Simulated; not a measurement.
# Eu2S2Te7, PBE: a self-consistent calculation at fixed positions

Program: an electronic-structure code (development build), plane waves with its own PAW datasets. The cell is a crystal's, with a point defect. It was generated, and needn't be a real material.

## Input

Lengths are in Å, energies in eV and positions fractional. Keys for the starting density, mixing and convergence are left out.

```yaml
crystal:
  lattice:
    - [-4.229003, 0.061941, 4.623132]
    - [0.24717, -9.421333, 0.097224]
    - [4.21657, -0.159025, 4.612]
  atoms:
    - { symbol: Eu, position: [0.369136, 0.744616, 0.692771] }
    - { symbol: Eu, position: [0.668214, 0.259303, 0.336575] }
    - { symbol: S, position: [0.859395, 0.744387, 0.15887] }
    - { symbol: S, position: [0.18961, 0.238352, 0.797432] }
    - { symbol: Te, position: [0.691573, 0.954124, 0.314513] }
    - { symbol: Te, position: [0.312145, 0.063744, 0.681803] }
    - { symbol: Te, position: [0.682287, 0.538387, 0.308926] }
    - { symbol: Te, position: [0.299815, 0.456284, 0.657437] }
    - { symbol: Te, position: [0.182972, 0.77618, 0.175308] }
    - { symbol: Te, position: [0.194354, 0.257099, 0.206194] }
    - { symbol: Te, position: [0.816293, 0.234793, 0.818998] }
kpoints:
  mp_grid: { grid: [3, 2, 3], shift: [0.0, 0.5, 0.0] }
magnetization:
  spin_polarized: false
scf:
  occupations: { method: fermi_dirac }
  lower_state_search: "off"
hamiltonian:
  pseudopotentials: { kind: paw }
  xc: pbe
basis:
  ecutwfc: 420
```

## Result

- Free energy: -68179.4507 eV per cell, -6198.1319 eV per atom (its zero depends on the PAW datasets)
- Energy extrapolated to zero smearing: -68178.5916 eV per cell
- Valence electrons: 158
- k-points at the start of the run: 9
- Spin: not polarised

Electrons near each atom are the smooth valence density's integral over a sphere (radii in Å: Eu 1.40, S 1.32, Te 1.40). The spheres may overlap, only waves up to 11 Å⁻¹ are summed, and the values aren't ionic charges.

| Atom | Electrons |
|---|---|
| Eu 1 | 14.79 |
| Eu 2 | 14.89 |
| S 3 | 5.85 |
| S 4 | 6.20 |
| Te 5 | 14.16 |
| Te 6 | 14.61 |
| Te 7 | 14.30 |
| Te 8 | 14.31 |
| Te 9 | 14.46 |
| Te 10 | 14.08 |
| Te 11 | 14.20 |

Long-wave Fourier components of the smooth valence density, as its integral over the cell times exp(-iG·r), in electrons:

| h k l | d, Å | Re | Im |
|---|---|---|---|
| 0 1 0 | 9.410 | 1.14 | -17.3 |
| 1 0 0 | 6.239 | -16.2 | -12.1 |
| 0 0 1 | 6.218 | -16.4 | -13.2 |
| 0 1 1 | 5.318 | 12.1 | 2.83 |
| 1 -1 0 | 5.260 | -9.28 | 5.44 |
| 1 1 0 | 5.142 | 13.1 | -5.40 |
| 0 1 -1 | 5.066 | -4.95 | 0.43 |
| 0 2 0 | 4.705 | -29.3 | 1.11 |
| 1 0 1 | 4.617 | 55.8 | -9.04 |
| 1 0 -1 | 4.218 | -12.2 | 3.06 |
| 1 1 1 | 4.180 | 14.2 | 4.03 |
| 1 -1 1 | 4.111 | -19.6 | -11.5 |
| 1 -1 -1 | 3.927 | 17.3 | 7.77 |
| 0 2 1 | 3.851 | -9.77 | 6.16 |

This state isn't known to be the ground state.
